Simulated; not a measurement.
# SbTi4, a composed functional: a self-consistent calculation at fixed positions

Program: an electronic-structure code (development build), plane waves with its own PAW datasets. The system is an isolated atom, molecule or cluster in a periodic box.

## Input

Lengths are in Å, energies in eV and positions fractional. Keys for the starting density, mixing and convergence are left out.

```yaml
crystal:
  lattice:
    - [12.32674, 0.0, 0.0]
    - [0.0, 15.230097, 0.0]
    - [0.0, 0.0, 14.760708]
  atoms:
    - { symbol: Sb, position: [0.427144238, 0.507565502, 0.479288874] }
    - { symbol: Ti, position: [0.547646018, 0.654283472, 0.415620129], spin: 1 }
    - { symbol: Ti, position: [0.448704682, 0.345716528, 0.587688016], spin: 1 }
    - { symbol: Ti, position: [0.572855762, 0.412071526, 0.356710264], spin: 1 }
    - { symbol: Ti, position: [0.432327136, 0.591254435, 0.643289736], spin: 1 }
kpoints:
  mp_grid: { grid: [1, 1, 1], shift: [0.0, 0.0, 0.0] }
magnetization:
  spin_polarized: true
scf:
  occupations: { method: cold, width: 0.0421 }
hamiltonian:
  pseudopotentials: { kind: paw }
  xc: { exchange: r2scan, correlation: pbe }
basis:
  ecutwfc: 500
```

## Result

- Free energy: -16500.9681 eV per cell, -3300.1936 eV per atom (its zero depends on the PAW datasets)
- Energy extrapolated to zero smearing: -16500.9681 eV per cell
- Valence electrons: 63
- k-points at the start of the run: 1
- Spin: collinear
- Total spin moment of the cell: about 13.0 μB

Electrons near each atom are the smooth valence density's integral over a sphere (radii in Å: Sb 1.40, Ti 1.40). The spheres may overlap, only waves up to 11 Å⁻¹ are summed, and the values aren't ionic charges. The spin moments are the program's own, from other spheres that don't overlap.

| Atom | Electrons | Spin moment, μB |
|---|---|---|
| Sb 1 | 13.19 | -0.09 |
| Ti 2 | 10.48 | 2.08 |
| Ti 3 | 10.46 | 2.18 |
| Ti 4 | 10.52 | 2.23 |
| Ti 5 | 10.57 | 2.06 |

Long-wave Fourier components of the smooth valence density, as its integral over the cell times exp(-iG·r), in electrons:

| h k l | d, Å | Re | Im |
|---|---|---|---|
| 0 1 0 | 15.230 | -47.7 | 0.86 |
| 0 0 1 | 14.761 | -49.2 | -1.74 |
| 1 0 0 | 12.327 | -55.7 | -6.41 |
| 0 1 1 | 10.600 | 37.7 | 0.96 |
| 0 1 -1 | 10.600 | 37.0 | -2.80 |
| 1 1 0 | 9.582 | 41.7 | 5.24 |
| 1 -1 0 | 9.582 | 42.3 | 7.05 |
| 1 0 1 | 9.461 | 53.6 | 7.64 |
| 1 0 -1 | 9.461 | 33.5 | 4.87 |
| 1 1 1 | 8.037 | -39.6 | -6.94 |
| 1 1 -1 | 8.037 | -23.7 | -3.29 |
| 1 -1 1 | 8.037 | -40.7 | -8.15 |
| 1 -1 -1 | 8.037 | -27.7 | -5.71 |
| 0 2 0 | 7.615 | 15.5 | -1.49 |

A later search on this cell and these settings reached a state 1.3 meV per atom lower, so the state above isn't the ground state.
